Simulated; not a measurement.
# Ir6P4Yb, PBE: a self-consistent calculation at fixed positions

Program: an electronic-structure code (development build), plane waves with its own PAW datasets. The cell is a known structure type with other elements put in, then strained and with its atoms displaced. It was generated, and needn't be a real material.

## Input

Lengths are in Å, energies in eV and positions fractional. Keys for the starting density, mixing and convergence are left out.

```yaml
crystal:
  lattice:
    - [6.938065, -0.019404, 0.010136]
    - [-3.485837, 6.018148, -0.019553]
    - [0.005281, -0.008713, 3.583969]
  atoms:
    - { symbol: Ir, position: [0.180286, 0.780749, 0.55921] }
    - { symbol: Ir, position: [0.579829, 0.774809, 0.504676] }
    - { symbol: Ir, position: [0.232737, 0.443422, 0.510286] }
    - { symbol: P, position: [0.782854, 0.176763, 0.545728] }
    - { symbol: P, position: [0.403339, 0.210743, 0.584814] }
    - { symbol: P, position: [0.826016, 0.648583, 0.472313] }
    - { symbol: P, position: [0.33547, 0.653333, 0.047068] }
    - { symbol: Yb, position: [0.973843, 0.976174, 0.005629] }
    - { symbol: Ir, position: [0.516327, 0.460252, 0.996051] }
    - { symbol: Ir, position: [0.94336, 0.482848, 0.941919] }
    - { symbol: Ir, position: [0.540373, 0.06602, 0.004711] }
kpoints:
  mp_grid: { grid: [3, 3, 5], shift: [0.0, 0.0, 0.0] }
magnetization:
  spin_polarized: false
scf:
  occupations: { method: fermi_dirac }
  lower_state_search: "off"
hamiltonian:
  pseudopotentials: { kind: paw }
  xc: pbe
basis:
  ecutwfc: 420
```

## Result

- Free energy: -88428.9089 eV per cell, -8038.9917 eV per atom (its zero depends on the PAW datasets)
- Energy extrapolated to zero smearing: -88428.8072 eV per cell
- Valence electrons: 146
- k-points at the start of the run: 23
- Spin: not polarised

Electrons near each atom are the smooth valence density's integral over a sphere (radii in Å: Ir 1.40, P 1.39, Yb 1.40). The spheres may overlap, only waves up to 11 Å⁻¹ are summed, and the values aren't ionic charges.

| Atom | Electrons |
|---|---|
| Ir 1 | 16.75 |
| Ir 2 | 16.90 |
| Ir 3 | 16.97 |
| P 4 | 5.43 |
| P 5 | 5.61 |
| P 6 | 5.68 |
| P 7 | 6.81 |
| Yb 8 | 22.30 |
| Ir 9 | 16.75 |
| Ir 10 | 16.58 |
| Ir 11 | 16.53 |

Long-wave Fourier components of the smooth valence density, as its integral over the cell times exp(-iG·r), in electrons:

| h k l | d, Å | Re | Im |
|---|---|---|---|
| 1 -1 0 | 6.023 | 1.59 | 7.50 |
| 0 1 0 | 6.008 | -4.74 | 15.0 |
| 1 0 0 | 5.994 | -1.52 | -5.36 |
| 0 0 1 | 3.584 | 13.6 | 9.58 |
| 1 -2 0 | 3.477 | 6.65 | -5.16 |
| 2 -1 0 | 3.469 | 2.97 | -3.49 |
| 1 1 0 | 3.461 | 8.70 | 15.0 |
| 1 -1 1 | 3.087 | 11.0 | -23.9 |
| 0 1 -1 | 3.084 | 12.6 | -14.4 |
| 1 0 1 | 3.076 | 10.8 | 23.2 |
| 1 0 -1 | 3.076 | 5.71 | 15.8 |
| 1 -1 -1 | 3.073 | 4.82 | -11.1 |
| 0 1 1 | 3.071 | 10.3 | -21.5 |
| 2 -2 0 | 3.011 | 25.7 | 17.0 |

This state isn't known to be the ground state.
